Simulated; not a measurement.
# SnF2N2H4, r2SCAN: a self-consistent calculation at fixed positions

Program: an electronic-structure code (development build), plane waves with its own PAW datasets. The cell is strained, with displaced atoms. It was generated, and needn't be a real material.

## Input

Lengths are in Å, energies in eV and positions fractional. Keys for the starting density, mixing and convergence are left out.

```yaml
crystal:
  lattice:
    - [0.000337, 3.257561, -0.132414]
    - [5.130326, -1.628225, 0.117338]
    - [1.263589, 0.197924, -4.599492]
  atoms:
    - { symbol: Sn, position: [0.034902, 0.00679, 0.974609] }
    - { symbol: F, position: [0.886748, 0.779098, 0.742889] }
    - { symbol: F, position: [0.111414, 0.232057, 0.253652] }
    - { symbol: "N", position: [0.57835, 0.223681, 0.762963] }
    - { symbol: "N", position: [0.42828, 0.811618, 0.22919] }
    - { symbol: H, position: [0.639827, 0.223574, 0.557767] }
    - { symbol: H, position: [0.376257, 0.778057, 0.436664] }
    - { symbol: H, position: [0.675934, 0.414348, 0.780015] }
    - { symbol: H, position: [0.305869, 0.60985, 0.211647] }
kpoints:
  mp_grid: { grid: [6, 4, 4], shift: [0.0, 0.0, 0.5] }
magnetization:
  spin_polarized: false
scf:
  occupations: { method: fermi_dirac }
  lower_state_search: "off"
hamiltonian:
  pseudopotentials: { kind: paw }
  xc: r2scan
basis:
  ecutwfc: 500
```

## Result

- Free energy: -8493.8120 eV per cell, -943.7569 eV per atom (its zero depends on the PAW datasets)
- Energy extrapolated to zero smearing: -8493.8120 eV per cell
- Valence electrons: 42
- k-points at the start of the run: 48
- Spin: not polarised

Electrons near each atom are the smooth valence density's integral over a sphere (radii in Å: Sn 1.40, F 0.96, N 1.02, H 0.66). The spheres may overlap, only waves up to 11 Å⁻¹ are summed, and the values aren't ionic charges.

| Atom | Electrons |
|---|---|
| Sn 1 | 13.34 |
| F 2 | 6.86 |
| F 3 | 6.78 |
| N 4 | 5.59 |
| N 5 | 5.46 |
| H 6 | 1.02 |
| H 7 | 1.07 |
| H 8 | 0.98 |
| H 9 | 0.88 |

Long-wave Fourier components of the smooth valence density, as its integral over the cell times exp(-iG·r), in electrons:

| h k l | d, Å | Re | Im |
|---|---|---|---|
| 0 1 0 | 4.960 | 14.3 | -0.76 |
| 0 0 1 | 4.600 | 9.85 | 1.58 |
| 0 1 1 | 3.908 | 6.40 | 0.68 |
| 1 -1 0 | 3.107 | 10.6 | -1.54 |
| 1 0 0 | 3.068 | 8.90 | -1.59 |
| 0 1 -1 | 3.010 | 10.8 | -1.14 |
| 1 0 1 | 2.762 | -3.86 | -0.68 |
| 1 -1 -1 | 2.575 | -5.57 | -2.97 |
| 1 -1 1 | 2.574 | 19.2 | 0.78 |
| 0 2 0 | 2.480 | -8.09 | 1.14 |
| 0 2 1 | 2.462 | 6.95 | 0.21 |
| 1 0 -1 | 2.385 | 15.5 | -2.54 |
| 1 -2 0 | 2.343 | 5.14 | -0.60 |
| 0 1 2 | 2.326 | 5.44 | 1.79 |

This state isn't known to be the ground state.
